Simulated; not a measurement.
# B2Re6, r2SCAN with spin-orbit coupling: a self-consistent calculation at fixed positions

Program: an electronic-structure code (development build), plane waves with its own PAW datasets. The cell matches entry 1511311 of the Crystallography Open Database, at 0.976 times its volume per atom.

## Input

Lengths are in Å, energies in eV and positions fractional. Keys for the starting density, mixing and convergence are left out.

```yaml
crystal:
  lattice:
    - [2.867053, 0.0, 0.0]
    - [1.433526, -4.619526, 0.0]
    - [0.0, 0.0, -7.200369]
  atoms:
    - { symbol: B, position: [0.744, 0.512, 0.75] }
    - { symbol: B, position: [0.256, 0.488, 0.25] }
    - { symbol: Re, position: [0.4262, 0.1476, 0.75], spin: 2, spin_axis: [0.0, 0.0, -1.0] }
    - { symbol: Re, position: [0.5738, 0.8524, 0.25], spin: 2, spin_axis: [0.0, 0.0, -1.0] }
    - { symbol: Re, position: [0.1345, 0.731, 0.938], spin: 2, spin_axis: [0.0, 0.0, -1.0] }
    - { symbol: Re, position: [0.8655, 0.269, 0.438], spin: 2, spin_axis: [0.0, 0.0, -1.0] }
    - { symbol: Re, position: [0.8655, 0.269, 0.062], spin: 2, spin_axis: [0.0, 0.0, -1.0] }
    - { symbol: Re, position: [0.1345, 0.731, 0.562], spin: 2, spin_axis: [0.0, 0.0, -1.0] }
kpoints:
  mp_grid: { grid: [7, 4, 3], shift: [0.5, 0.5, 0.5] }
magnetization:
  noncollinear: true
  spin_orbit: true
scf:
  occupations: { method: fermi_dirac, width: 0.0206 }
hamiltonian:
  pseudopotentials: { kind: paw_fr }
  xc: r2scan
basis:
  ecutwfc: 500
```

## Result

- Free energy: -65452.8514 eV per cell, -8181.6064 eV per atom (its zero depends on the PAW datasets)
- Energy extrapolated to zero smearing: -65452.8463 eV per cell
- Valence electrons: 96
- k-points at the start of the run: 28
- Spin: spinor wavefunctions, with every site's spin moment under 0.01 μB

Electrons near each atom are the smooth valence density's integral over a sphere (radii in Å: B 1.15, Re 1.40). The spheres may overlap, only waves up to 11 Å⁻¹ are summed, and the values aren't ionic charges.

| Atom | Electrons |
|---|---|
| B 1 | 3.46 |
| B 2 | 3.46 |
| Re 3 | 14.12 |
| Re 4 | 14.12 |
| Re 5 | 14.18 |
| Re 6 | 14.18 |
| Re 7 | 14.18 |
| Re 8 | 14.18 |

Long-wave Fourier components of the smooth valence density, as its integral over the cell times exp(-iG·r), in electrons:

| h k l | d, Å | Re | Im |
|---|---|---|---|
| 0 1 0 | 4.620 | 4.08 | 0.00 |
| 0 1 1 | 3.888 | 0.63 | 0.00 |
| 0 1 -1 | 3.888 | -0.63 | 0.00 |
| 0 0 2 | 3.600 | 4.80 | 0.00 |
| 0 1 2 | 2.840 | -9.28 | 0.00 |
| 0 1 -2 | 2.840 | -9.28 | 0.00 |
| 1 0 0 | 2.738 | 6.31 | 0.00 |
| 1 1 0 | 2.738 | 6.31 | 0.00 |
| 1 0 1 | 2.559 | 11.7 | 0.00 |
| 1 0 -1 | 2.559 | -11.7 | 0.00 |
| 1 1 1 | 2.559 | -11.7 | 0.00 |
| 1 1 -1 | 2.559 | 11.7 | 0.00 |
| 0 2 0 | 2.310 | -24.3 | 0.00 |
| 0 2 1 | 2.199 | 12.5 | 0.00 |

This state isn't known to be the ground state.
